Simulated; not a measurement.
# Al2Cl2O2, a composed functional: a self-consistent calculation at fixed positions

Program: an electronic-structure code (development build), plane waves with its own PAW datasets. The cell is a crystal's, with a point defect. It was generated, and needn't be a real material.

## Input

Lengths are in Å, energies in eV and positions fractional. Keys for the starting density, mixing and convergence are left out.

```yaml
crystal:
  lattice:
    - [3.781085, -0.087738, 0.081285]
    - [-0.087496, 3.795147, 0.051125]
    - [0.172226, 0.108624, 7.709507]
  atoms:
    - { symbol: Al, position: [0.976657, 0.499784, 0.061158] }
    - { symbol: Al, position: [0.491867, 0.987878, 0.923354] }
    - { symbol: Cl, position: [0.995844, 0.009816, 0.941404] }
    - { symbol: O, position: [0.498358, 0.472437, 0.05464] }
    - { symbol: Cl, position: [0.007616, 0.992469, 0.30946] }
    - { symbol: O, position: [0.508573, 0.477653, 0.684992] }
kpoints:
  mp_grid: { grid: [5, 5, 3], shift: [0.5, 0.0, 0.0] }
magnetization:
  spin_polarized: false
scf:
  occupations: { method: fermi_dirac }
  lower_state_search: "off"
hamiltonian:
  pseudopotentials: { kind: paw }
  xc: { exchange: { rpw86: 0.27, b88: 0.73 }, correlation: lyp }
basis:
  ecutwfc: 420
```

## Result

- Free energy: -4397.4414 eV per cell, -732.9069 eV per atom (its zero depends on the PAW datasets)
- Energy extrapolated to zero smearing: -4397.3946 eV per cell
- Valence electrons: 32
- k-points at the start of the run: 38
- Spin: not polarised

Electrons near each atom are the smooth valence density's integral over a sphere (radii in Å: Al 1.40, Cl 1.28, O 0.95). The spheres may overlap, only waves up to 11 Å⁻¹ are summed, and the values aren't ionic charges.

| Atom | Electrons |
|---|---|
| Al 1 | 3.17 |
| Al 2 | 3.32 |
| Cl 3 | 6.96 |
| O 4 | 5.79 |
| Cl 5 | 6.14 |
| O 6 | 5.27 |

Long-wave Fourier components of the smooth valence density, as the integral over the cell of the density times exp(-iG·r), in electrons:

| h k l | d, Å | Re | Im |
|---|---|---|---|
| 0 0 1 | 7.702 | 10.3 | -0.04 |
| 0 0 2 | 3.851 | 1.58 | -0.69 |
| 0 1 0 | 3.791 | -0.98 | -1.58 |
| 1 0 0 | 3.775 | -1.21 | 0.20 |
| 1 0 1 | 3.451 | -0.72 | -5.70 |
| 0 1 1 | 3.441 | 0.27 | -5.48 |
| 0 1 -1 | 3.363 | -0.92 | 3.85 |
| 1 0 -1 | 3.331 | 0.09 | 5.66 |
| 1 0 2 | 2.758 | -0.11 | 9.26 |
| 0 1 2 | 2.742 | -1.32 | 9.66 |
| 1 -1 0 | 2.740 | 13.9 | -1.58 |
| 0 1 -2 | 2.663 | 0.41 | -10.0 |
| 1 0 -2 | 2.637 | -0.51 | -8.79 |
| 1 1 0 | 2.614 | 13.3 | 0.94 |

This state isn't known to be the ground state.
